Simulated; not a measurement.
# LiAlAg2S, r2SCAN: a self-consistent calculation at fixed positions

Program: an electronic-structure code (development build), plane waves with its own PAW datasets. The cell is a crystal's, with a point defect. It was generated, and needn't be a real material.

## Input

Lengths are in Å, energies in eV and positions fractional. Keys for the starting density, mixing and convergence are left out.

```yaml
crystal:
  lattice:
    - [0.031539, 3.469511, 3.53176]
    - [3.561326, -0.028774, 3.592073]
    - [3.538165, 3.506662, -0.005612]
  atoms:
    - { symbol: Li, position: [0.746506, 0.755108, 0.7481] }
    - { symbol: Al, position: [0.244397, 0.255628, 0.252525] }
    - { symbol: Ag, position: [0.49508, 0.506185, 0.494471] }
    - { symbol: Ag, position: [0.996566, 0.999526, 0.006022] }
    - { symbol: S, position: [0.894535, 0.588924, 0.101256] }
kpoints:
  mp_grid: { grid: [5, 5, 5], shift: [0.5, 0.5, 0.0] }
magnetization:
  spin_polarized: false
scf:
  occupations: { method: methfessel_paxton, width: 0.0625 }
  lower_state_search: "off"
hamiltonian:
  pseudopotentials: { kind: paw }
  xc: r2scan
basis:
  ecutwfc: 500
```

## Result

- Free energy: -16855.4610 eV per cell, -3371.0922 eV per atom (its zero depends on the PAW datasets)
- Energy extrapolated to zero smearing: -16855.4610 eV per cell
- Valence electrons: 50
- k-points at the start of the run: 63
- Spin: not polarised

Electrons near each atom are the smooth valence density's integral over a sphere (radii in Å: Li 1.40, Al 1.40, Ag 1.40, S 1.32). The spheres may overlap, only waves up to 11 Å⁻¹ are summed, and the values aren't ionic charges.

| Atom | Electrons |
|---|---|
| Li 1 | 3.29 |
| Al 2 | 2.59 |
| Ag 3 | 18.38 |
| Ag 4 | 18.23 |
| S 5 | 6.41 |

Long-wave Fourier components of the smooth valence density, as its integral over the cell times exp(-iG·r), in electrons:

| h k l | d, Å | Re | Im |
|---|---|---|---|
| 0 1 0 | 4.123 | -3.26 | 3.62 |
| 0 0 1 | 4.088 | 3.11 | -2.43 |
| 1 1 1 | 4.078 | -3.31 | 0.39 |
| 1 0 0 | 4.031 | 3.04 | 3.16 |
| 1 1 0 | 3.564 | 21.9 | -0.10 |
| 0 1 1 | 3.534 | 23.9 | 2.74 |
| 1 0 1 | 3.502 | 28.3 | 0.76 |
| 1 2 1 | 2.529 | 24.7 | -2.07 |
| 0 1 -1 | 2.522 | 21.6 | -0.63 |
| 1 1 2 | 2.491 | 22.5 | 1.85 |
| 1 0 -1 | 2.490 | 24.0 | 2.45 |
| 1 -1 0 | 2.484 | 22.5 | -0.73 |
| 2 1 1 | 2.475 | 21.3 | 0.54 |
| 1 2 0 | 2.164 | 1.18 | -1.30 |

This state isn't known to be the ground state.
